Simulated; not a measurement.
# ReBr6K2, a composed functional: a self-consistent calculation at fixed positions

Program: an electronic-structure code (development build), plane waves with its own PAW datasets. The cell matches entry 4124686 of the Crystallography Open Database, at 1.028 times its volume per atom.

## Input

Lengths are in Å, energies in eV and positions fractional. Keys for the starting density, mixing and convergence are left out.

```yaml
crystal:
  lattice:
    - [0.0, 5.27081737, 5.27081737]
    - [5.27081737, 0.0, 5.27081737]
    - [5.27081737, 5.27081737, 0.0]
  atoms:
    - { symbol: Re, position: [0.0, 0.0, 0.0] }
    - { symbol: Br, position: [0.761, 0.239, 0.239] }
    - { symbol: Br, position: [0.239, 0.761, 0.239] }
    - { symbol: Br, position: [0.239, 0.761, 0.761] }
    - { symbol: Br, position: [0.761, 0.239, 0.761] }
    - { symbol: Br, position: [0.239, 0.239, 0.761] }
    - { symbol: Br, position: [0.761, 0.761, 0.239] }
    - { symbol: K, position: [0.25, 0.25, 0.25] }
    - { symbol: K, position: [0.75, 0.75, 0.75] }
kpoints:
  mp_grid: { grid: [3, 3, 3], shift: [0.0, 0.0, 0.0] }
magnetization:
  spin_polarized: false
scf:
  occupations: { method: fermi_dirac }
  lower_state_search: "off"
hamiltonian:
  pseudopotentials: { kind: paw }
  xc: { exchange: { slater: 0.63, pbe: 0.37 }, correlation: pbesol }
basis:
  ecutwfc: 420
```

## Result

- Free energy: -29926.6752 eV per cell, -3325.1861 eV per atom (its zero depends on the PAW datasets)
- Energy extrapolated to zero smearing: -29926.5340 eV per cell
- Valence electrons: 75
- k-points at the start of the run: 4
- Spin: not polarised

Electrons near each atom are the smooth valence density's integral over a sphere (radii in Å: Re 1.40, Br 1.40, K 1.40). The spheres may overlap, only waves up to 11 Å⁻¹ are summed, and the values aren't ionic charges.

| Atom | Electrons |
|---|---|
| Re 1 | 13.50 |
| Br 2 | 6.06 |
| Br 3 | 6.06 |
| Br 4 | 6.06 |
| Br 5 | 6.06 |
| Br 6 | 6.06 |
| Br 7 | 6.06 |
| K 8 | 7.77 |
| K 9 | 7.77 |

Long-wave Fourier components of the smooth valence density, as its integral over the cell times exp(-iG·r), in electrons:

| h k l | d, Å | Re | Im |
|---|---|---|---|
| 0 1 0 | 6.086 | 15.0 | 0.00 |
| 1 0 0 | 6.086 | 15.0 | 0.00 |
| 1 1 1 | 6.086 | 15.0 | 0.00 |
| 0 0 1 | 6.086 | 15.0 | 0.00 |
| 0 1 1 | 5.271 | 8.48 | 0.00 |
| 1 0 1 | 5.271 | 8.48 | 0.00 |
| 1 1 0 | 5.271 | 8.48 | 0.00 |
| 0 1 -1 | 3.727 | 13.8 | 0.00 |
| 1 0 -1 | 3.727 | 13.8 | 0.00 |
| 1 1 2 | 3.727 | 13.8 | 0.00 |
| 1 2 1 | 3.727 | 13.8 | 0.00 |
| 1 -1 0 | 3.727 | 13.8 | 0.00 |
| 2 1 1 | 3.727 | 13.8 | 0.00 |
| 0 2 1 | 3.178 | 8.17 | 0.00 |

This state isn't known to be the ground state.
